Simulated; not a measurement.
# Nb2Cu4Se7K2, a composed functional: a self-consistent calculation at fixed positions

Program: an electronic-structure code (development build), plane waves with its own PAW datasets. The cell is a crystal's, with a point defect. It was generated, and needn't be a real material.

## Input

Lengths are in Å, energies in eV and positions fractional. Keys for the starting density, mixing and convergence are left out.

```yaml
crystal:
  lattice:
    - [-7.642924, -0.001073, -0.000771]
    - [0.000571, -0.043374, 5.659173]
    - [0.001605, 9.602357, 2.757624]
  atoms:
    - { symbol: Nb, position: [0.754533, 0.379906, 0.23636] }
    - { symbol: Nb, position: [0.258562, 0.583552, 0.793089] }
    - { symbol: Cu, position: [0.001515, 0.505526, 0.992502] }
    - { symbol: Cu, position: [0.484961, 0.489322, 0.008092] }
    - { symbol: Se, position: [0.756646, 0.748517, 0.001913] }
    - { symbol: Se, position: [0.291305, 0.739708, 0.99921] }
    - { symbol: K, position: [0.725197, 0.873385, 0.642177] }
    - { symbol: K, position: [0.241025, 0.572097, 0.362098] }
    - { symbol: Se, position: [0.758278, 0.530432, 0.441601] }
    - { symbol: Se, position: [0.242439, 0.981545, 0.546434] }
    - { symbol: Cu, position: [0.758688, 0.857773, 0.208178] }
    - { symbol: Cu, position: [0.229772, 0.104212, 0.786687] }
    - { symbol: Se, position: [0.99842, 0.132649, 0.22316] }
    - { symbol: Se, position: [0.987526, 0.378531, 0.780188] }
    - { symbol: Se, position: [0.520262, 0.143558, 0.202811] }
kpoints:
  mp_grid: { grid: [3, 4, 2], shift: [0.0, 0.5, 0.0] }
magnetization:
  spin_polarized: false
scf:
  occupations: { method: gaussian, width: 0.0211 }
  lower_state_search: "off"
hamiltonian:
  pseudopotentials: { kind: paw }
  xc: { exchange: r2scan, correlation: pbesol }
basis:
  ecutwfc: 500
```

## Result

- Free energy: -77172.9287 eV per cell, -5144.8619 eV per atom (its zero depends on the PAW datasets)
- Energy extrapolated to zero smearing: -77172.9287 eV per cell
- Valence electrons: 232
- k-points at the start of the run: 12
- Spin: not polarised

Electrons near each atom are the smooth valence density's integral over a sphere (radii in Å: Nb 1.40, Cu 1.40, Se 1.40, K 1.40). The spheres may overlap, only waves up to 11 Å⁻¹ are summed, and the values aren't ionic charges.

| Atom | Electrons |
|---|---|
| Nb 1 | 11.53 |
| Nb 2 | 11.24 |
| Cu 3 | 18.59 |
| Cu 4 | 18.97 |
| Se 5 | 15.20 |
| Se 6 | 15.50 |
| K 7 | 7.80 |
| K 8 | 7.79 |
| Se 9 | 15.14 |
| Se 10 | 14.92 |
| Cu 11 | 18.75 |
| Cu 12 | 18.37 |
| Se 13 | 15.20 |
| Se 14 | 15.20 |
| Se 15 | 15.30 |

Long-wave Fourier components of the smooth valence density, as its integral over the cell times exp(-iG·r), in electrons:

| h k l | d, Å | Re | Im |
|---|---|---|---|
| 0 0 1 | 9.623 | 51.0 | -16.1 |
| 1 0 0 | 7.643 | 15.7 | 1.76 |
| 1 0 -1 | 5.986 | -56.2 | -15.7 |
| 1 0 1 | 5.984 | 51.5 | 13.0 |
| 0 1 0 | 5.451 | -20.6 | 9.82 |
| 0 1 1 | 5.407 | -30.9 | 5.22 |
| 0 0 2 | 4.812 | -4.39 | -3.16 |
| 1 -1 0 | 4.438 | 5.91 | -3.55 |
| 1 1 0 | 4.438 | -20.5 | -25.4 |
| 1 -1 -1 | 4.415 | 2.24 | 29.8 |
| 1 1 1 | 4.413 | 18.8 | 6.44 |
| 0 1 -1 | 4.276 | -28.5 | 20.0 |
| 0 1 2 | 4.212 | -43.0 | 14.2 |
| 1 0 -2 | 4.072 | -36.2 | -18.1 |

This state isn't known to be the ground state.
